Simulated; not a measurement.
# H4Ge4Sr4Ga4, a composed functional: a self-consistent calculation at fixed positions

Program: an electronic-structure code (development build), plane waves with its own PAW datasets. The cell is a slab in vacuum. It was generated, and needn't be a real material.

## Input

Lengths are in Å, energies in eV and positions fractional. Keys for the starting density, mixing and convergence are left out.

```yaml
crystal:
  lattice:
    - [5.000121, 0.0, 0.0]
    - [-0.047516, 4.226285, 0.0]
    - [0.0, 0.0, 30.66202255]
  atoms:
    - { symbol: H, position: [0.92703, 0.781855, 0.27721589] }
    - { symbol: H, position: [0.911208, 0.245373, 0.39574461] }
    - { symbol: H, position: [0.92517, 0.741483, 0.51499415] }
    - { symbol: H, position: [0.906658, 0.219489, 0.63596963] }
    - { symbol: Ge, position: [0.394318, 0.788721, 0.36421078] }
    - { symbol: Ge, position: [0.450335, 0.291685, 0.48204209] }
    - { symbol: Ge, position: [0.487141, 0.791169, 0.59017771] }
    - { symbol: Ge, position: [0.451176, 0.245852, 0.72278411] }
    - { symbol: Sr, position: [0.012001, 0.265417, 0.31042411] }
    - { symbol: Sr, position: [0.987055, 0.788299, 0.4407907] }
    - { symbol: Sr, position: [0.025806, 0.229536, 0.56286266] }
    - { symbol: Sr, position: [0.06112, 0.756391, 0.68506737] }
    - { symbol: Ga, position: [0.57359, 0.689609, 0.27970561] }
    - { symbol: Ga, position: [0.558008, 0.211891, 0.38691501] }
    - { symbol: Ga, position: [0.571172, 0.77296, 0.51945815] }
    - { symbol: Ga, position: [0.570238, 0.210254, 0.64044066] }
kpoints:
  mp_grid: { grid: [4, 4, 1], shift: [0.5, 0.0, 0.0] }
magnetization:
  spin_polarized: false
scf:
  occupations: { method: gaussian, width: 0.298 }
  lower_state_search: "off"
hamiltonian:
  pseudopotentials: { kind: paw }
  xc: { exchange: r2scan, correlation: pbe }
efield:
  axis: 3
  dipole_correction: true
basis:
  ecutwfc: 500
```

## Result

- Free energy: -46653.9053 eV per cell, -2915.8691 eV per atom (its zero depends on the PAW datasets)
- Energy extrapolated to zero smearing: -46653.7835 eV per cell
- Valence electrons: 152
- k-points at the start of the run: 8
- Spin: not polarised

Electrons near each atom are the smooth valence density's integral over a sphere (radii in Å: H 0.66, Ge 1.40, Sr 1.40, Ga 1.40). The spheres may overlap, only waves up to 11 Å⁻¹ are summed, and the values aren't ionic charges.

| Atom | Electrons |
|---|---|
| H 1 | 0.67 |
| H 2 | 0.66 |
| H 3 | 0.68 |
| H 4 | 0.70 |
| Ge 5 | 13.28 |
| Ge 6 | 12.98 |
| Ge 7 | 13.19 |
| Ge 8 | 12.68 |
| Sr 9 | 8.01 |
| Sr 10 | 8.03 |
| Sr 11 | 8.06 |
| Sr 12 | 7.98 |
| Ga 13 | 11.80 |
| Ga 14 | 12.33 |
| Ga 15 | 12.41 |
| Ga 16 | 12.16 |

Long-wave Fourier components of the smooth valence density, as the integral over the cell of the density times exp(-iG·r), in electrons:

| h k l | d, Å | Re | Im |
|---|---|---|---|
| 0 0 1 | 30.662 | -99.0 | -1.07 |
| 0 0 2 | 15.331 | 4.86 | 0.73 |
| 0 0 3 | 10.221 | 29.6 | 1.89 |
| 0 0 4 | 7.665 | -1.87 | -5.65 |
| 0 0 5 | 6.132 | -16.8 | 7.80 |
| 0 0 6 | 5.110 | 1.72 | -6.88 |
| 1 0 0 | 5.000 | -54.3 | 0.68 |
| 1 0 1 | 4.935 | 39.5 | -3.81 |
| 1 0 -1 | 4.935 | 31.3 | 1.67 |
| 1 0 2 | 4.753 | 0.01 | 3.19 |
| 1 0 -2 | 4.753 | -6.77 | 0.78 |
| 1 0 3 | 4.491 | -18.7 | -2.00 |
| 1 0 -3 | 4.491 | 4.10 | -2.93 |
| 0 0 7 | 4.380 | 5.16 | 3.59 |

This state isn't known to be the ground state.
